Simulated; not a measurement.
# CrS2Tl, a composed functional: a self-consistent calculation at fixed positions

Program: an electronic-structure code (development build), plane waves with its own PAW datasets. The cell is a crystal's, with a point defect. It was generated, and needn't be a real material.

## Input

Lengths are in Å, energies in eV and positions fractional. Keys for the starting density, mixing and convergence are left out.

```yaml
crystal:
  lattice:
    - [3.56483, -0.000864, -0.003543]
    - [-1.783163, 3.053956, -0.033254]
    - [-1.789981, 0.934744, 7.439937]
  atoms:
    - { symbol: Cr, position: [0.163328, 0.835651, 0.492139] }
    - { symbol: S, position: [0.383981, 0.603913, 0.177248] }
    - { symbol: Tl, position: [0.00585, 0.004343, 0.003048] }
    - { symbol: S, position: [0.595209, 0.36888, 0.835501] }
kpoints:
  mp_grid: { grid: [6, 6, 3], shift: [0.0, 0.5, 0.5] }
magnetization:
  spin_polarized: false
scf:
  occupations: { method: gaussian, width: 0.0159 }
  lower_state_search: "off"
hamiltonian:
  pseudopotentials: { kind: paw }
  xc: { exchange: { b88: 0.15, pbe: 0.85 }, correlation: lyp }
basis:
  ecutwfc: 420
```

## Result

- Free energy: -16615.2159 eV per cell, -4153.8040 eV per atom (its zero depends on the PAW datasets)
- Energy extrapolated to zero smearing: -16615.2152 eV per cell
- Valence electrons: 39
- k-points at the start of the run: 54
- Spin: not polarised

Electrons near each atom are the smooth valence density's integral over a sphere (radii in Å: Cr 1.40, S 1.32, Tl 1.40). The spheres may overlap, only waves up to 11 Å⁻¹ are summed, and the values aren't ionic charges.

| Atom | Electrons |
|---|---|
| Cr 1 | 12.59 |
| S 2 | 5.58 |
| Tl 3 | 11.87 |
| S 4 | 5.60 |

Long-wave Fourier components of the smooth valence density, as its integral over the cell times exp(-iG·r), in electrons:

| h k l | d, Å | Re | Im |
|---|---|---|---|
| 0 0 1 | 7.448 | 3.58 | -1.05 |
| 0 0 2 | 3.724 | 15.0 | 1.04 |
| 1 -1 -1 | 3.046 | 7.52 | 8.01 |
| 1 0 0 | 3.044 | 7.56 | -8.53 |
| 0 1 0 | 3.034 | 7.78 | 7.47 |
| 1 0 -1 | 2.977 | 3.31 | 8.10 |
| 1 -1 0 | 2.976 | 3.38 | -8.23 |
| 0 1 1 | 2.928 | 3.63 | -8.31 |
| 0 1 -1 | 2.705 | -2.81 | -7.77 |
| 1 -1 -2 | 2.686 | -2.70 | -7.23 |
| 1 0 1 | 2.681 | -2.74 | 6.68 |
| 1 0 -2 | 2.551 | 12.9 | -6.95 |
| 1 -1 1 | 2.547 | 12.9 | 7.13 |
| 0 1 2 | 2.495 | 12.5 | 7.04 |

This state isn't known to be the ground state.
